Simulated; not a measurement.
# N4H2Cr2, PBEsol: a self-consistent calculation at fixed positions

Program: an electronic-structure code (development build), plane waves with its own PAW datasets. The cell is a known structure type with other elements put in, then strained and with its atoms displaced. It was generated, and needn't be a real material.

## Input

Lengths are in Å, energies in eV and positions fractional. Keys for the starting density, mixing and convergence are left out.

```yaml
crystal:
  lattice:
    - [4.952133, 0.035187, -0.007411]
    - [0.031281, 4.351287, 0.055717]
    - [-0.004506, 0.038109, 3.060041]
  atoms:
    - { symbol: "N", position: [0.609635, 0.024614, 0.004106] }
    - { symbol: "N", position: [0.121527, 0.005949, 0.503759] }
    - { symbol: H, position: [0.479271, 0.207496, 0.006291] }
    - { symbol: H, position: [0.979986, 0.824671, 0.53424] }
    - { symbol: Cr, position: [0.974492, 0.236012, 0.994274] }
    - { symbol: Cr, position: [0.520267, 0.721182, 0.530788] }
    - { symbol: "N", position: [0.313937, 0.505436, 0.020173] }
    - { symbol: "N", position: [0.80346, 0.507217, 0.453045] }
kpoints:
  mp_grid: { grid: [4, 4, 6], shift: [0.0, 0.0, 0.5] }
magnetization:
  spin_polarized: true
  magnetic_field: 61.82
scf:
  occupations: { method: fermi_dirac }
hamiltonian:
  pseudopotentials: { kind: paw }
  xc: pbesol
basis:
  ecutwfc: 420
```

## Result

- Free energy: -8243.1419 eV per cell, -1030.3927 eV per atom (its zero depends on the PAW datasets)
- Energy extrapolated to zero smearing: -8243.0908 eV per cell
- Valence electrons: 50
- k-points at the start of the run: 48
- Spin: collinear
- Total spin moment of the cell: about 2.0 μB

Electrons near each atom are the smooth valence density's integral over a sphere (radii in Å: N 1.02, H 0.66, Cr 1.40). The spheres may overlap, only waves up to 11 Å⁻¹ are summed, and the values aren't ionic charges. The spin moments are the program's own, from other spheres that don't overlap.

| Atom | Electrons | Spin moment, μB |
|---|---|---|
| N 1 | 5.03 | -0.07 |
| N 2 | 5.00 | -0.07 |
| H 3 | 1.00 | 0.00 |
| H 4 | 0.90 | 0.01 |
| Cr 5 | 13.99 | 1.63 |
| Cr 6 | 14.33 | 0.90 |
| N 7 | 4.67 | -0.34 |
| N 8 | 4.91 | -0.22 |

Long-wave Fourier components of the smooth valence density, as its integral over the cell times exp(-iG·r), in electrons:

| h k l | d, Å | Re | Im |
|---|---|---|---|
| 1 0 0 | 4.952 | -0.54 | 3.19 |
| 0 1 0 | 4.350 | -0.46 | -0.68 |
| 1 1 0 | 3.292 | 3.19 | -18.1 |
| 1 -1 0 | 3.245 | 2.41 | 17.2 |
| 0 0 1 | 3.059 | 0.26 | 0.79 |
| 1 0 -1 | 2.606 | 8.63 | 0.01 |
| 1 0 1 | 2.599 | 9.24 | -2.44 |
| 0 1 1 | 2.533 | 0.68 | -16.3 |
| 2 0 0 | 2.476 | 12.8 | -1.21 |
| 0 1 -1 | 2.473 | 3.27 | -17.9 |
| 1 1 1 | 2.260 | 0.90 | 8.53 |
| 1 -1 -1 | 2.250 | -3.70 | 7.13 |
| 1 1 -1 | 2.222 | -1.65 | 7.53 |
| 1 -1 1 | 2.203 | -7.30 | 8.22 |

This state isn't known to be the ground state.
